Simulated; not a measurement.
# KIr4O8, a composed functional: a self-consistent calculation at fixed positions

Program: an electronic-structure code (development build), plane waves with its own PAW datasets. The cell is disordered. It was generated, and needn't be a real material.

## Input

Lengths are in Å, energies in eV and positions fractional. Keys for the starting density, mixing and convergence are left out.

```yaml
crystal:
  lattice:
    - [6.079728, 0.51468, -0.034872]
    - [-0.923323, 6.075627, 0.612317]
    - [-0.229865, 0.066791, 4.335245]
  atoms:
    - { symbol: K, position: [0.067493, 0.517264, 0.686275] }
    - { symbol: Ir, position: [0.686346, 0.553273, 0.128358] }
    - { symbol: Ir, position: [0.551749, 0.309598, 0.659831] }
    - { symbol: Ir, position: [0.343122, 0.816791, 0.117646] }
    - { symbol: Ir, position: [0.180905, 0.056015, 0.532103] }
    - { symbol: O, position: [0.859406, 0.124985, 0.716272] }
    - { symbol: O, position: [0.702793, 0.939428, 0.239308] }
    - { symbol: O, position: [0.322502, 0.419033, 0.255448] }
    - { symbol: O, position: [0.058138, 0.054522, 0.014991] }
    - { symbol: O, position: [0.608109, 0.683932, 0.567477] }
    - { symbol: O, position: [0.845552, 0.841675, 0.833604] }
    - { symbol: O, position: [0.950248, 0.811879, 0.221228] }
    - { symbol: O, position: [0.623984, 0.963, 0.616666] }
kpoints:
  mp_grid: { grid: [3, 3, 4], shift: [0.5, 0.5, 0.0] }
magnetization:
  spin_polarized: false
scf:
  occupations: { method: gaussian, width: 0.0216 }
  lower_state_search: "off"
hamiltonian:
  pseudopotentials: { kind: paw }
  xc: { exchange: r2scan, correlation: pbe }
basis:
  ecutwfc: 500
```

## Result

- Free energy: -53837.0217 eV per cell, -4141.3094 eV per atom (its zero depends on the PAW datasets)
- Energy extrapolated to zero smearing: -53837.0205 eV per cell
- Valence electrons: 125
- k-points at the start of the run: 19
- Spin: not polarised

Electrons near each atom are the smooth valence density's integral over a sphere (radii in Å: K 1.40, Ir 1.40, O 0.95). The spheres may overlap, only waves up to 11 Å⁻¹ are summed, and the values aren't ionic charges.

| Atom | Electrons |
|---|---|
| K 1 | 7.97 |
| Ir 2 | 15.70 |
| Ir 3 | 15.66 |
| Ir 4 | 15.56 |
| Ir 5 | 15.60 |
| O 6 | 5.51 |
| O 7 | 5.41 |
| O 8 | 5.46 |
| O 9 | 5.51 |
| O 10 | 5.50 |
| O 11 | 5.49 |
| O 12 | 5.50 |
| O 13 | 5.45 |

Long-wave Fourier components of the smooth valence density, as its integral over the cell times exp(-iG·r), in electrons:

| h k l | d, Å | Re | Im |
|---|---|---|---|
| 0 1 0 | 6.119 | 10.6 | 9.92 |
| 1 0 0 | 6.081 | -9.99 | 5.64 |
| 1 -1 0 | 4.449 | 19.0 | -12.0 |
| 0 0 1 | 4.304 | -4.40 | 0.58 |
| 1 1 0 | 4.189 | 9.51 | -9.39 |
| 0 1 1 | 3.735 | 14.2 | 20.7 |
| 1 0 -1 | 3.598 | 9.48 | 0.11 |
| 1 0 1 | 3.434 | -3.37 | 8.48 |
| 0 1 -1 | 3.339 | -24.1 | 12.6 |
| 1 -1 -1 | 3.302 | -3.69 | 6.90 |
| 1 1 1 | 3.075 | -4.53 | -6.83 |
| 0 2 0 | 3.059 | 11.2 | 5.83 |
| 2 0 0 | 3.040 | -7.19 | -15.0 |
| 1 1 -1 | 2.934 | 17.8 | -5.68 |

This state isn't known to be the ground state.
